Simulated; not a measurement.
# PbNiF6, PBE with spin-orbit coupling: a self-consistent calculation at fixed positions

Program: an electronic-structure code (development build), plane waves with its own PAW datasets. The cell is strained, with displaced atoms. It was generated, and needn't be a real material.

## Input

Lengths are in Å, energies in eV and positions fractional. Keys for the starting density, mixing and convergence are left out.

```yaml
crystal:
  lattice:
    - [2.58679, 4.303404, -0.027833]
    - [-2.646768, 4.338032, 0.027752]
    - [-0.029795, -2.880518, 4.516606]
  atoms:
    - { symbol: Pb, position: [0.462337, 0.446486, 0.463386] }
    - { symbol: Ni, position: [0.028093, 0.982352, 0.021449], spin: 2, spin_axis: [0.34528, -0.22874, 0.9102] }
    - { symbol: F, position: [0.261296, 0.623383, 0.809717] }
    - { symbol: F, position: [0.882431, 0.258598, 0.760503] }
    - { symbol: F, position: [0.608182, 0.872667, 0.696683] }
    - { symbol: F, position: [0.757992, 0.410473, 0.24106] }
    - { symbol: F, position: [0.107715, 0.734182, 0.219165] }
    - { symbol: F, position: [0.363581, 0.083391, 0.234751] }
kpoints:
  mp_grid: { grid: [4, 4, 4], shift: [0.5, 0.0, 0.0] }
magnetization:
  noncollinear: true
  spin_orbit: true
scf:
  occupations: { method: fermi_dirac }
hamiltonian:
  pseudopotentials: { kind: paw_fr }
  xc: pbe
basis:
  ecutwfc: 420
```

## Result

- Free energy: -22630.6436 eV per cell, -2828.8305 eV per atom (its zero depends on the PAW datasets)
- Energy extrapolated to zero smearing: -22630.6376 eV per cell
- Valence electrons: 74
- k-points at the start of the run: 64
- Spin: spinor wavefunctions
- Total spin moment of the cell: about (0.7, -0.5, 1.8) μB

Electrons near each atom are the smooth valence density's integral over a sphere (radii in Å: Pb 1.40, Ni 1.38, F 0.96). The spheres may overlap, only waves up to 11 Å⁻¹ are summed, and the values aren't ionic charges. The spin moments are the program's own, under a smooth weight round each atom that overlaps its neighbours', so an atom can show some of a neighbour's spin and they needn't add up to the total.

| Atom | Electrons | Spin moment (x, y, z), μB |
|---|---|---|
| Pb 1 | 12.41 | 0.01, -0.01, 0.03 |
| Ni 2 | 18.64 | 0.55, -0.37, 1.45 |
| F 3 | 6.73 | 0.05, -0.04, 0.14 |
| F 4 | 6.70 | 0.03, -0.02, 0.08 |
| F 5 | 6.66 | 0.03, -0.02, 0.07 |
| F 6 | 6.66 | 0.03, -0.02, 0.09 |
| F 7 | 6.77 | 0.06, -0.04, 0.15 |
| F 8 | 6.92 | 0.07, -0.05, 0.20 |

Long-wave Fourier components of the smooth valence density, as its integral over the cell times exp(-iG·r), in electrons:

| h k l | d, Å | Re | Im |
|---|---|---|---|
| 0 0 1 | 4.516 | 8.37 | -4.83 |
| 0 1 0 | 4.297 | 4.95 | 0.93 |
| 1 0 0 | 4.204 | 6.00 | -5.26 |
| 1 1 -1 | 4.117 | 11.0 | -1.98 |
| 1 0 -1 | 3.751 | 29.8 | -3.14 |
| 0 1 -1 | 3.718 | 22.3 | 4.68 |
| 1 1 0 | 3.642 | 24.5 | 0.15 |
| 0 1 1 | 2.731 | 14.0 | 3.75 |
| 1 0 1 | 2.671 | 16.2 | -5.48 |
| 1 1 -2 | 2.666 | 17.9 | 1.56 |
| 1 -1 0 | 2.616 | 3.75 | -4.48 |
| 1 2 -1 | 2.538 | 2.48 | 5.85 |
| 2 1 -1 | 2.509 | 3.71 | 1.53 |
| 1 0 -2 | 2.333 | 1.97 | 0.34 |

This state isn't known to be the ground state.
